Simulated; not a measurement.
# Pt3Tm, a composed functional: a self-consistent calculation at fixed positions

Program: an electronic-structure code (development build), plane waves with its own PAW datasets. The cell is a known structure type with other elements put in, then strained and with its atoms displaced. It was generated, and needn't be a real material.

## Input

Lengths are in Å, energies in eV and positions fractional. Keys for the starting density, mixing and convergence are left out.

```yaml
crystal:
  lattice:
    - [3.751989, -0.026061, -0.021934]
    - [-0.026061, 3.806105, -0.001715]
    - [-0.021934, -0.001715, 3.749825]
  atoms:
    - { symbol: Pt, position: [0.044247, 0.498268, 0.505307] }
    - { symbol: Pt, position: [0.522458, 0.05834, 0.511465] }
    - { symbol: Pt, position: [0.493931, 0.518433, 0.955461] }
    - { symbol: Tm, position: [0.047547, 0.987798, 0.980289] }
kpoints:
  mp_grid: { grid: [5, 5, 5], shift: [0.5, 0.0, 0.0] }
magnetization:
  spin_polarized: false
scf:
  occupations: { method: methfessel_paxton, width: 0.203 }
  lower_state_search: standard
hamiltonian:
  pseudopotentials: { kind: paw }
  xc: { exchange: r2scan, correlation: pbe }
basis:
  ecutwfc: 500
```

## Result

- Free energy: -50523.6091 eV per cell, -12630.9023 eV per atom (its zero depends on the PAW datasets)
- Energy extrapolated to zero smearing: -50523.5979 eV per cell
- Valence electrons: 77
- k-points at the start of the run: 63
- Spin: not polarised

Electrons near each atom are the smooth valence density's integral over a sphere (radii in Å: Pt 1.40, Tm 1.40). The spheres may overlap, only waves up to 11 Å⁻¹ are summed, and the values aren't ionic charges.

| Atom | Electrons |
|---|---|
| Pt 1 | 17.79 |
| Pt 2 | 17.77 |
| Pt 3 | 17.81 |
| Tm 4 | 21.90 |

Long-wave Fourier components of the smooth valence density, as its integral over the cell times exp(-iG·r), in electrons:

| h k l | d, Å | Re | Im |
|---|---|---|---|
| 0 1 0 | 3.806 | 4.00 | -1.93 |
| 1 0 0 | 3.752 | 3.68 | -7.47 |
| 0 0 1 | 3.750 | 4.23 | 7.14 |
| 1 -1 0 | 2.690 | 4.45 | -3.30 |
| 0 1 -1 | 2.672 | 6.08 | 6.28 |
| 0 1 1 | 2.670 | 5.68 | 5.25 |
| 1 0 -1 | 2.668 | 4.20 | -2.04 |
| 1 1 0 | 2.654 | 6.11 | 3.25 |
| 1 0 1 | 2.637 | 5.45 | -4.61 |
| 1 -1 -1 | 2.194 | 32.7 | -6.62 |
| 1 -1 1 | 2.178 | 33.0 | -1.21 |
| 1 1 -1 | 2.175 | 32.4 | -11.6 |
| 1 1 1 | 2.157 | 32.4 | -5.88 |
| 0 2 0 | 1.903 | 26.6 | -3.48 |

This state isn't known to be the ground state.
